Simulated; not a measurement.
# Co4Dy2, a composed functional: a self-consistent calculation at fixed positions

Program: an electronic-structure code (development build), plane waves with its own PAW datasets. The cell is a known structure type with other elements put in, then strained and with its atoms displaced. It was generated, and needn't be a real material.

## Input

Lengths are in Å, energies in eV and positions fractional. Keys for the starting density, mixing and convergence are left out.

```yaml
crystal:
  lattice:
    - [0.036255, 3.446578, 3.48071]
    - [3.525374, -0.041942, 3.558907]
    - [3.548496, 3.547897, -0.065064]
  atoms:
    - { symbol: Co, position: [0.621871, 0.641294, 0.627181] }
    - { symbol: Co, position: [0.107851, 0.633806, 0.616433] }
    - { symbol: Co, position: [0.609736, 0.631077, 0.13482] }
    - { symbol: Co, position: [0.622255, 0.118062, 0.615084] }
    - { symbol: Dy, position: [0.003259, 0.993932, 0.004871] }
    - { symbol: Dy, position: [0.231308, 0.2501, 0.282849] }
kpoints:
  mp_grid: { grid: [5, 5, 4], shift: [0.0, 0.0, 0.5] }
magnetization:
  spin_polarized: false
scf:
  occupations: { method: fermi_dirac }
  lower_state_search: "off"
hamiltonian:
  pseudopotentials: { kind: paw }
  xc: { exchange: slater, correlation: pbe }
basis:
  ecutwfc: 420
```

## Result

- Free energy: -40758.5466 eV per cell, -6793.0911 eV per atom (its zero depends on the PAW datasets)
- Energy extrapolated to zero smearing: -40757.7592 eV per cell
- Valence electrons: 108
- k-points at the start of the run: 50
- Spin: not polarised

Electrons near each atom are the smooth valence density's integral over a sphere (radii in Å: Co 1.39, Dy 1.40). The spheres may overlap, only waves up to 11 Å⁻¹ are summed, and the values aren't ionic charges.

| Atom | Electrons |
|---|---|
| Co 1 | 16.91 |
| Co 2 | 16.93 |
| Co 3 | 16.86 |
| Co 4 | 16.89 |
| Dy 5 | 18.08 |
| Dy 6 | 18.11 |

Long-wave Fourier components of the smooth valence density, as its integral over the cell times exp(-iG·r), in electrons:

| h k l | d, Å | Re | Im |
|---|---|---|---|
| 0 0 1 | 4.148 | -9.84 | 3.17 |
| 0 1 0 | 4.112 | -2.54 | 7.97 |
| 1 1 1 | 4.048 | -0.33 | -8.46 |
| 1 0 0 | 3.992 | -3.54 | 4.59 |
| 1 1 0 | 3.550 | -1.79 | -1.38 |
| 0 1 1 | 3.518 | -1.38 | 2.95 |
| 1 0 1 | 3.516 | -1.45 | 0.39 |
| 0 1 -1 | 2.550 | 21.7 | 0.70 |
| 1 1 2 | 2.508 | 21.0 | 2.23 |
| 1 2 1 | 2.504 | 22.0 | -0.25 |
| 1 0 -1 | 2.494 | 21.2 | 1.04 |
| 1 -1 0 | 2.466 | 21.3 | 1.97 |
| 2 1 1 | 2.449 | 21.4 | 1.01 |
| 1 1 -1 | 2.162 | 28.0 | -21.4 |

This state isn't known to be the ground state.
